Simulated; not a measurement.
# Sn2As4Zn2, a composed functional: a self-consistent calculation at fixed positions

Program: an electronic-structure code (development build), plane waves with its own PAW datasets. The cell matches entry 2310651 of the Crystallography Open Database, at 0.995 times its volume per atom.

## Input

Lengths are in Å, energies in eV and positions fractional. Keys for the starting density, mixing and convergence are left out.

```yaml
crystal:
  lattice:
    - [-2.92038781, 2.92038781, 5.84077563]
    - [2.92038781, -2.92038781, 5.84077563]
    - [2.92038781, 2.92038781, -5.84077563]
  atoms:
    - { symbol: Sn, position: [0.5, 0.5, 0.0] }
    - { symbol: Sn, position: [0.25, 0.75, 0.5] }
    - { symbol: As, position: [0.375, 0.362, 0.487] }
    - { symbol: As, position: [0.638, 0.125, 0.013] }
    - { symbol: As, position: [0.875, 0.888, 0.513] }
    - { symbol: As, position: [0.112, 0.625, 0.987] }
    - { symbol: Zn, position: [0.0, 0.0, 0.0] }
    - { symbol: Zn, position: [0.75, 0.25, 0.5] }
kpoints:
  mp_grid: { grid: [4, 4, 4], shift: [0.5, 0.5, 0.5] }
magnetization:
  spin_polarized: false
scf:
  occupations: { method: fermi_dirac }
  lower_state_search: "off"
hamiltonian:
  pseudopotentials: { kind: paw }
  xc: { exchange: rpw86, correlation: lyp }
basis:
  ecutwfc: 420
```

## Result

- Free energy: -38392.7724 eV per cell, -4799.0965 eV per atom (its zero depends on the PAW datasets)
- Energy extrapolated to zero smearing: -38392.7716 eV per cell
- Valence electrons: 112
- k-points at the start of the run: 11
- Spin: not polarised

Electrons near each atom are the smooth valence density's integral over a sphere (radii in Å: Sn 1.40, As 1.40, Zn 1.40). The spheres may overlap, only waves up to 11 Å⁻¹ are summed, and the values aren't ionic charges.

| Atom | Electrons |
|---|---|
| Sn 1 | 12.44 |
| Sn 2 | 12.44 |
| As 3 | 14.26 |
| As 4 | 14.26 |
| As 5 | 14.26 |
| As 6 | 14.26 |
| Zn 7 | 11.42 |
| Zn 8 | 11.42 |

Long-wave Fourier components of the smooth valence density, as its integral over the cell times exp(-iG·r), in electrons:

| h k l | d, Å | Re | Im |
|---|---|---|---|
| 0 1 0 | 5.224 | 0.67 | -0.67 |
| 0 1 -1 | 5.224 | 0.67 | 0.67 |
| 1 0 0 | 5.224 | 0.67 | 0.67 |
| 1 0 -1 | 5.224 | 0.67 | -0.67 |
| 0 2 -1 | 3.372 | 35.8 | -43.4 |
| 1 1 0 | 3.372 | 35.8 | 43.4 |
| 1 1 -2 | 3.372 | 35.8 | 43.4 |
| 2 0 -1 | 3.372 | 35.8 | -43.4 |
| 1 2 -2 | 3.240 | -1.05 | 1.05 |
| 1 2 -1 | 3.240 | -1.05 | -1.05 |
| 2 1 -2 | 3.240 | -1.05 | -1.05 |
| 2 1 -1 | 3.240 | -1.05 | 1.05 |
| 2 2 -2 | 2.920 | -7.11 | 0.00 |
| 1 -1 1 | 2.920 | -6.86 | 0.00 |

This state isn't known to be the ground state.
